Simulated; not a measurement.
# DyTl2Cl6, PBE: a self-consistent calculation at fixed positions

Program: an electronic-structure code (development build), plane waves with its own PAW datasets. The cell is a known structure type with other elements put in, then strained and with its atoms displaced. It was generated, and needn't be a real material.

## Input

Lengths are in Å, energies in eV and positions fractional. Keys for the starting density, mixing and convergence are left out.

```yaml
crystal:
  lattice:
    - [-0.058401, 5.061037, 5.186068]
    - [5.178747, -0.247546, 5.375213]
    - [4.932084, 5.003519, -0.000883]
  atoms:
    - { symbol: Dy, position: [0.995847, 0.0482, 0.934987] }
    - { symbol: Tl, position: [0.28498, 0.25842, 0.166164] }
    - { symbol: Tl, position: [0.788536, 0.797864, 0.710301] }
    - { symbol: Cl, position: [0.758205, 0.27163, 0.244862] }
    - { symbol: Cl, position: [0.253927, 0.703974, 0.2767] }
    - { symbol: Cl, position: [0.214572, 0.77962, 0.741409] }
    - { symbol: Cl, position: [0.74589, 0.266035, 0.724126] }
    - { symbol: Cl, position: [0.317184, 0.184659, 0.743318] }
    - { symbol: Cl, position: [0.804246, 0.752806, 0.206606] }
kpoints:
  mp_grid: { grid: [3, 3, 3], shift: [0.5, 0.0, 0.5] }
magnetization:
  spin_polarized: false
scf:
  occupations: { method: fermi_dirac }
  lower_state_search: "off"
hamiltonian:
  pseudopotentials: { kind: paw }
  xc: pbe
basis:
  ecutwfc: 420
```

## Result

- Free energy: -39978.0625 eV per cell, -4442.0069 eV per atom (its zero depends on the PAW datasets)
- Energy extrapolated to zero smearing: -39977.6203 eV per cell
- Valence electrons: 88
- k-points at the start of the run: 14
- Spin: not polarised

Electrons near each atom are the smooth valence density's integral over a sphere (radii in Å: Dy 1.40, Tl 1.40, Cl 1.28). The spheres may overlap, only waves up to 11 Å⁻¹ are summed, and the values aren't ionic charges.

| Atom | Electrons |
|---|---|
| Dy 1 | 18.03 |
| Tl 2 | 11.07 |
| Tl 3 | 11.08 |
| Cl 4 | 6.13 |
| Cl 5 | 6.06 |
| Cl 6 | 6.23 |
| Cl 7 | 6.25 |
| Cl 8 | 6.22 |
| Cl 9 | 6.14 |

Long-wave Fourier components of the smooth valence density, as its integral over the cell times exp(-iG·r), in electrons:

| h k l | d, Å | Re | Im |
|---|---|---|---|
| 0 1 0 | 6.236 | 19.7 | -5.33 |
| 1 0 0 | 5.945 | 18.2 | 0.72 |
| 1 1 1 | 5.848 | 10.5 | 2.30 |
| 0 0 1 | 5.847 | 17.7 | 8.00 |
| 1 1 0 | 5.276 | 8.83 | 5.72 |
| 1 0 1 | 5.147 | 6.03 | 2.83 |
| 0 1 1 | 5.076 | 7.83 | 3.87 |
| 0 1 -1 | 3.750 | 16.9 | -21.5 |
| 1 -1 0 | 3.725 | 20.1 | -2.36 |
| 1 2 1 | 3.723 | 20.5 | -3.52 |
| 2 1 1 | 3.622 | 20.7 | 1.51 |
| 1 0 -1 | 3.596 | 18.7 | -10.5 |
| 1 1 2 | 3.513 | 17.1 | 12.7 |
| 1 2 0 | 3.245 | 1.56 | -5.62 |

This state isn't known to be the ground state.
